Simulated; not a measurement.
# Bi2DyBrO4, r2SCAN: a self-consistent calculation at fixed positions

Program: an electronic-structure code (development build), plane waves with its own PAW datasets. The cell is a known structure type with other elements put in, at an estimated volume. It was generated, and needn't be a real material.

## Input

Lengths are in Å, energies in eV and positions fractional. Keys for the starting density, mixing and convergence are left out.

```yaml
crystal:
  lattice:
    - [3.852509, 0.0, 0.0]
    - [0.0, 3.852509, 0.0]
    - [0.0, 0.0, 9.351062]
  atoms:
    - { symbol: Bi, position: [0.5, 0.5, 0.7374] }
    - { symbol: Bi, position: [0.5, 0.5, 0.2626] }
    - { symbol: Dy, position: [0.0, 0.0, 0.0] }
    - { symbol: Br, position: [0.0, 0.0, 0.5] }
    - { symbol: O, position: [0.5, 0.0, 0.852] }
    - { symbol: O, position: [0.0, 0.5, 0.852] }
    - { symbol: O, position: [0.5, 0.0, 0.148] }
    - { symbol: O, position: [0.0, 0.5, 0.148] }
kpoints:
  mp_grid: { grid: [5, 5, 2], shift: [0.0, 0.0, 0.5] }
magnetization:
  spin_polarized: false
scf:
  occupations: { method: fermi_dirac }
  lower_state_search: standard
hamiltonian:
  pseudopotentials: { kind: paw }
  xc: r2scan
total_charge: 2
basis:
  ecutwfc: 500
```

## Result

- Free energy: -40526.8107 eV per cell, -5065.8513 eV per atom (its zero depends on the PAW datasets)
- Energy extrapolated to zero smearing: -40526.7020 eV per cell
- Valence electrons: 79
- k-points at the start of the run: 25 (the crystal's symmetry wasn't imposed)
- Spin: not polarised

Electrons near each atom are the smooth valence density's integral over a sphere (radii in Å: Bi 1.40, Dy 1.40, Br 1.40, O 0.95). The spheres may overlap, only waves up to 11 Å⁻¹ are summed, and the values aren't ionic charges.

| Atom | Electrons |
|---|---|
| Bi 1 | 12.56 |
| Bi 2 | 12.56 |
| Dy 3 | 17.61 |
| Br 4 | 5.79 |
| O 5 | 5.65 |
| O 6 | 5.65 |
| O 7 | 5.65 |
| O 8 | 5.65 |

Long-wave Fourier components of the smooth valence density, as its integral over the cell times exp(-iG·r), in electrons:

| h k l | d, Å | Re | Im |
|---|---|---|---|
| 0 0 1 | 9.351 | 24.1 | 0.00 |
| 0 0 2 | 4.676 | -7.05 | 0.00 |
| 0 1 0 | 3.853 | -0.68 | 0.00 |
| 1 0 0 | 3.853 | -0.69 | 0.00 |
| 0 1 1 | 3.562 | 11.8 | 0.00 |
| 0 1 -1 | 3.562 | 11.8 | 0.00 |
| 1 0 1 | 3.562 | 11.8 | 0.00 |
| 1 0 -1 | 3.562 | 11.8 | 0.00 |
| 0 0 3 | 3.117 | -3.60 | 0.00 |
| 0 1 2 | 2.973 | 30.4 | 0.00 |
| 0 1 -2 | 2.973 | 30.4 | 0.00 |
| 1 0 2 | 2.973 | 30.4 | 0.00 |
| 1 0 -2 | 2.973 | 30.4 | 0.00 |
| 1 1 0 | 2.724 | 11.1 | 0.00 |

This state isn't known to be the ground state.
